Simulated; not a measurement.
# SiAg2, r2SCAN with spin-orbit coupling: a self-consistent calculation at fixed positions

Program: an electronic-structure code (development build), plane waves with its own PAW datasets. The cell is a known structure type with other elements put in, then strained and with its atoms displaced. It was generated, and needn't be a real material.

## Input

Lengths are in Å, energies in eV and positions fractional. Keys for the starting density, mixing and convergence are left out.

```yaml
crystal:
  lattice:
    - [0.011784, 3.414301, -0.006642]
    - [3.478003, 0.011784, 0.017345]
    - [1.723189, 1.721354, -4.41171]
  atoms:
    - { symbol: Si, position: [0.979263, 0.936339, 0.921787] }
    - { symbol: Ag, position: [0.32632, 0.31988, 0.398119] }
    - { symbol: Ag, position: [0.665635, 0.583089, 0.606732] }
kpoints:
  mp_grid: { grid: [6, 6, 4], shift: [0.0, 0.0, 0.5] }
magnetization:
  noncollinear: true
  spin_orbit: true
scf:
  occupations: { method: gaussian, width: 0.041 }
hamiltonian:
  pseudopotentials: { kind: paw_fr }
  xc: r2scan
basis:
  ecutwfc: 500
```

## Result

- Free energy: -15828.2184 eV per cell, -5276.0728 eV per atom (its zero depends on the PAW datasets)
- Energy extrapolated to zero smearing: -15828.2179 eV per cell
- Valence electrons: 42
- k-points at the start of the run: 72
- Spin: spinor wavefunctions, with every site's spin moment under 0.01 μB

Electrons near each atom are the smooth valence density's integral over a sphere (radii in Å: Si 1.40, Ag 1.40). The spheres may overlap, only waves up to 11 Å⁻¹ are summed, and the values aren't ionic charges.

| Atom | Electrons |
|---|---|
| Si 1 | 3.12 |
| Ag 2 | 18.54 |
| Ag 3 | 18.52 |

Long-wave Fourier components of the smooth valence density, as its integral over the cell times exp(-iG·r), in electrons:

| h k l | d, Å | Re | Im |
|---|---|---|---|
| 0 0 1 | 4.417 | -22.7 | 1.43 |
| 0 1 0 | 3.247 | -16.0 | -4.91 |
| 0 1 1 | 3.225 | 3.09 | 1.66 |
| 1 0 1 | 3.189 | -2.93 | 0.67 |
| 1 0 0 | 3.180 | -11.5 | -0.15 |
| 1 1 1 | 2.445 | 16.9 | 5.78 |
| 1 -1 0 | 2.428 | 20.0 | -5.76 |
| 0 1 -1 | 2.258 | 18.3 | 6.06 |
| 0 1 2 | 2.236 | 9.92 | 2.92 |
| 1 0 2 | 2.234 | 13.9 | 0.04 |
| 1 0 -1 | 2.226 | 17.7 | 0.70 |
| 0 0 2 | 2.208 | 4.98 | -0.07 |
| 1 1 0 | 2.143 | -5.41 | -1.86 |
| 1 -1 1 | 2.136 | -10.8 | 3.36 |

This state isn't known to be the ground state.
